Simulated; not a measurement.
# Cr4Ag8Zn2, PBE: a self-consistent calculation at fixed positions

Program: an electronic-structure code (development build), plane waves with its own PAW datasets. The cell is a known structure type with other elements put in, then strained and with its atoms displaced. It was generated, and needn't be a real material.

## Input

Lengths are in Å, energies in eV and positions fractional. Keys for the starting density, mixing and convergence are left out.

```yaml
crystal:
  lattice:
    - [0.03843, 5.167222, 5.086225]
    - [5.178546, 0.091064, 5.033591]
    - [5.199319, 5.135361, 0.070291]
  atoms:
    - { symbol: Cr, position: [0.63202, 0.618901, 0.626679] }
    - { symbol: Cr, position: [0.120249, 0.6316, 0.616047] }
    - { symbol: Cr, position: [0.621676, 0.618173, 0.133523] }
    - { symbol: Cr, position: [0.62455, 0.113738, 0.642262] }
    - { symbol: Ag, position: [0.36898, 0.390147, 0.396744] }
    - { symbol: Ag, position: [0.418774, 0.849356, 0.874999] }
    - { symbol: Ag, position: [0.406476, 0.385101, 0.834317] }
    - { symbol: Ag, position: [0.862822, 0.418224, 0.85105] }
    - { symbol: Ag, position: [0.822522, 0.398971, 0.398575] }
    - { symbol: Ag, position: [0.840844, 0.867482, 0.886004] }
    - { symbol: Ag, position: [0.382416, 0.826904, 0.381815] }
    - { symbol: Ag, position: [0.854992, 0.884971, 0.406934] }
    - { symbol: Zn, position: [0.986413, 0.007017, 0.999495] }
    - { symbol: Zn, position: [0.25062, 0.239796, 0.235853] }
kpoints:
  mp_grid: { grid: [3, 3, 3], shift: [0.0, 0.5, 0.0] }
magnetization:
  spin_polarized: false
scf:
  occupations: { method: fermi_dirac }
  lower_state_search: "off"
hamiltonian:
  pseudopotentials: { kind: paw }
  xc: pbe
basis:
  ecutwfc: 420
```

## Result

- Free energy: -80851.8799 eV per cell, -5775.1343 eV per atom (its zero depends on the PAW datasets)
- Energy extrapolated to zero smearing: -80851.4334 eV per cell
- Valence electrons: 232
- k-points at the start of the run: 14
- Spin: not polarised

Electrons near each atom are the smooth valence density's integral over a sphere (radii in Å: Cr 1.40, Ag 1.40, Zn 1.40). The spheres may overlap, only waves up to 11 Å⁻¹ are summed, and the values aren't ionic charges.

| Atom | Electrons |
|---|---|
| Cr 1 | 13.75 |
| Cr 2 | 13.63 |
| Cr 3 | 13.77 |
| Cr 4 | 13.69 |
| Ag 5 | 18.25 |
| Ag 6 | 18.31 |
| Ag 7 | 18.34 |
| Ag 8 | 18.36 |
| Ag 9 | 18.34 |
| Ag 10 | 18.32 |
| Ag 11 | 18.37 |
| Ag 12 | 18.30 |
| Zn 13 | 11.44 |
| Zn 14 | 11.37 |

Long-wave Fourier components of the smooth valence density, as its integral over the cell times exp(-iG·r), in electrons:

| h k l | d, Å | Re | Im |
|---|---|---|---|
| 1 1 1 | 5.965 | -19.0 | -17.8 |
| 1 0 0 | 5.907 | -21.3 | 22.3 |
| 0 0 1 | 5.855 | -16.0 | 17.1 |
| 0 1 0 | 5.824 | -18.1 | 18.7 |
| 0 1 1 | 5.169 | 8.59 | -1.86 |
| 1 0 1 | 5.104 | -7.29 | 0.29 |
| 1 1 0 | 5.024 | 1.86 | -0.16 |
| 1 1 2 | 3.653 | 19.7 | 7.65 |
| 2 1 1 | 3.625 | 21.1 | -0.88 |
| 1 -1 0 | 3.611 | 22.3 | 3.88 |
| 1 2 1 | 3.609 | 21.3 | -4.76 |
| 1 0 -1 | 3.597 | 21.7 | 4.52 |
| 0 1 -1 | 3.538 | 21.0 | 3.86 |
| 1 2 2 | 3.125 | 14.7 | -14.8 |

This state isn't known to be the ground state.
